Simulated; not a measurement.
# Re8B8, PBE: a self-consistent calculation at fixed positions

Program: an electronic-structure code (development build), plane waves with its own PAW datasets. The cell is strained, with displaced atoms. It was generated, and needn't be a real material.

## Input

Lengths are in Å, energies in eV and positions fractional. Keys for the starting density, mixing and convergence are left out.

```yaml
crystal:
  lattice:
    - [-0.018143, 0.114875, 4.448389]
    - [5.26913, -5.24898, 2.0566]
    - [5.299701, 5.261409, -2.102319]
  atoms:
    - { symbol: Re, position: [0.004615, 0.620873, 0.380774] }
    - { symbol: Re, position: [0.620573, 0.134628, 0.616709] }
    - { symbol: Re, position: [0.744336, 0.874713, 0.114162] }
    - { symbol: Re, position: [0.641327, 0.385857, 0.876476] }
    - { symbol: Re, position: [0.00938, 0.374533, 0.621361] }
    - { symbol: Re, position: [0.396051, 0.621022, 0.124097] }
    - { symbol: Re, position: [0.237554, 0.122651, 0.886837] }
    - { symbol: Re, position: [0.373383, 0.886615, 0.378402] }
    - { symbol: B, position: [0.55544, 0.56951, 0.426372] }
    - { symbol: B, position: [0.15037, 0.068803, 0.562002] }
    - { symbol: B, position: [0.201212, 0.937932, 0.073795] }
    - { symbol: B, position: [0.132143, 0.441838, 0.928417] }
    - { symbol: B, position: [0.412744, 0.433566, 0.570902] }
    - { symbol: B, position: [0.858157, 0.565077, 0.061926] }
    - { symbol: B, position: [0.793071, 0.065851, 0.93622] }
    - { symbol: B, position: [0.861521, 0.92576, 0.443867] }
kpoints:
  mp_grid: { grid: [4, 3, 3], shift: [0.0, 0.5, 0.5] }
magnetization:
  spin_polarized: false
scf:
  occupations: { method: gaussian, width: 0.0306 }
  lower_state_search: "off"
hamiltonian:
  pseudopotentials: { kind: paw }
  xc: pbe
basis:
  ecutwfc: 420
```

## Result

- Free energy: -88187.6645 eV per cell, -5511.7290 eV per atom (its zero depends on the PAW datasets)
- Energy extrapolated to zero smearing: -88187.6627 eV per cell
- Valence electrons: 144
- k-points at the start of the run: 19
- Spin: not polarised

Electrons near each atom are the smooth valence density's integral over a sphere (radii in Å: Re 1.40, B 1.15). The spheres may overlap, only waves up to 11 Å⁻¹ are summed, and the values aren't ionic charges.

| Atom | Electrons |
|---|---|
| Re 1 | 13.69 |
| Re 2 | 13.73 |
| Re 3 | 13.70 |
| Re 4 | 13.76 |
| Re 5 | 13.76 |
| Re 6 | 13.73 |
| Re 7 | 13.67 |
| Re 8 | 13.73 |
| B 9 | 2.93 |
| B 10 | 3.00 |
| B 11 | 3.04 |
| B 12 | 2.99 |
| B 13 | 3.10 |
| B 14 | 3.10 |
| B 15 | 2.96 |
| B 16 | 2.94 |

Long-wave Fourier components of the smooth valence density, as its integral over the cell times exp(-iG·r), in electrons:

| h k l | d, Å | Re | Im |
|---|---|---|---|
| 0 0 1 | 7.499 | 0.15 | -0.21 |
| 0 1 0 | 7.479 | -0.96 | -0.79 |
| 0 1 -1 | 5.307 | -48.6 | 2.60 |
| 0 1 1 | 5.284 | 48.8 | 0.16 |
| 1 0 0 | 4.178 | -6.13 | 0.24 |
| 1 0 -1 | 4.109 | -5.70 | 0.33 |
| 1 1 0 | 4.084 | -6.95 | -3.25 |
| 1 1 -1 | 4.024 | 7.25 | -4.28 |
| 0 0 2 | 3.750 | 15.2 | -0.09 |
| 0 2 0 | 3.740 | 12.3 | -0.22 |
| 0 1 -2 | 3.358 | 2.70 | -0.48 |
| 0 2 -1 | 3.352 | 2.45 | 1.17 |
| 0 1 2 | 3.346 | 1.41 | -0.16 |
| 0 2 1 | 3.341 | 0.23 | -1.21 |

This state isn't known to be the ground state.
